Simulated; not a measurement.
# Nd4Sn2Zn10, PBE: a self-consistent calculation at fixed positions

Program: an electronic-structure code (development build), plane waves with its own PAW datasets. The cell is strained, with displaced atoms. It was generated, and needn't be a real material.

## Input

Lengths are in Å, energies in eV and positions fractional. Keys for the starting density, mixing and convergence are left out.

```yaml
crystal:
  lattice:
    - [4.447435, -0.037172, 0.068886]
    - [2.292683, -8.239469, 0.109246]
    - [-0.14036, 0.082152, -9.18006]
  atoms:
    - { symbol: Nd, position: [0.818229, 0.38671, 0.7348] }
    - { symbol: Nd, position: [0.172108, 0.626899, 0.252614] }
    - { symbol: Nd, position: [0.00144, 2.0e-05, 0.992997] }
    - { symbol: Nd, position: [0.028735, 0.972398, 0.514372] }
    - { symbol: Sn, position: [0.426455, 0.094472, 0.732595] }
    - { symbol: Sn, position: [0.557446, 0.897826, 0.273347] }
    - { symbol: Zn, position: [0.179551, 0.62492, 0.902005] }
    - { symbol: Zn, position: [0.801657, 0.381697, 0.382695] }
    - { symbol: Zn, position: [0.793804, 0.382889, 0.127188] }
    - { symbol: Zn, position: [0.225694, 0.614508, 0.608442] }
    - { symbol: Zn, position: [0.332103, 0.301655, 0.978485] }
    - { symbol: Zn, position: [0.693613, 0.677535, 0.482162] }
    - { symbol: Zn, position: [0.656959, 0.691654, 0.998593] }
    - { symbol: Zn, position: [0.357202, 0.322654, 0.546948] }
    - { symbol: Zn, position: [0.582647, 0.785182, 0.741333] }
    - { symbol: Zn, position: [0.403935, 0.194496, 0.245779] }
kpoints:
  mp_grid: { grid: [4, 3, 2], shift: [0.0, 0.5, 0.5] }
magnetization:
  spin_polarized: false
scf:
  occupations: { method: fermi_dirac }
  lower_state_search: "off"
hamiltonian:
  pseudopotentials: { kind: paw }
  xc: pbe
basis:
  ecutwfc: 420
```

## Result

- Free energy: -74561.3823 eV per cell, -4660.0864 eV per atom (its zero depends on the PAW datasets)
- Energy extrapolated to zero smearing: -74560.0933 eV per cell
- Valence electrons: 204
- k-points at the start of the run: 12
- Spin: not polarised

Electrons near each atom are the smooth valence density's integral over a sphere (radii in Å: Nd 1.40, Sn 1.40, Zn 1.40). The spheres may overlap, only waves up to 11 Å⁻¹ are summed, and the values aren't ionic charges.

| Atom | Electrons |
|---|---|
| Nd 1 | 11.57 |
| Nd 2 | 11.57 |
| Nd 3 | 11.46 |
| Nd 4 | 11.54 |
| Sn 5 | 12.51 |
| Sn 6 | 12.49 |
| Zn 7 | 11.33 |
| Zn 8 | 11.31 |
| Zn 9 | 11.28 |
| Zn 10 | 11.44 |
| Zn 11 | 11.26 |
| Zn 12 | 11.49 |
| Zn 13 | 11.35 |
| Zn 14 | 11.42 |
| Zn 15 | 11.36 |
| Zn 16 | 11.21 |

Long-wave Fourier components of the smooth valence density, as its integral over the cell times exp(-iG·r), in electrons:

| h k l | d, Å | Re | Im |
|---|---|---|---|
| 0 0 1 | 9.176 | -4.65 | 3.32 |
| 0 1 0 | 8.219 | -17.2 | 3.87 |
| 0 1 -1 | 6.177 | 6.43 | -2.03 |
| 0 1 1 | 6.069 | -4.53 | -1.77 |
| 0 0 2 | 4.588 | 3.16 | -4.20 |
| 1 1 0 | 4.309 | -17.6 | -2.47 |
| 1 0 0 | 4.274 | -17.7 | -1.81 |
| 0 2 0 | 4.109 | -15.1 | 0.59 |
| 0 1 -2 | 4.037 | -1.57 | 3.19 |
| 0 1 2 | 3.976 | -18.0 | 6.56 |
| 1 1 -1 | 3.953 | 1.10 | 0.88 |
| 1 0 -1 | 3.911 | -7.31 | 0.46 |
| 1 1 1 | 3.850 | -1.98 | 0.90 |
| 1 0 1 | 3.838 | 13.6 | -3.72 |

This state isn't known to be the ground state.
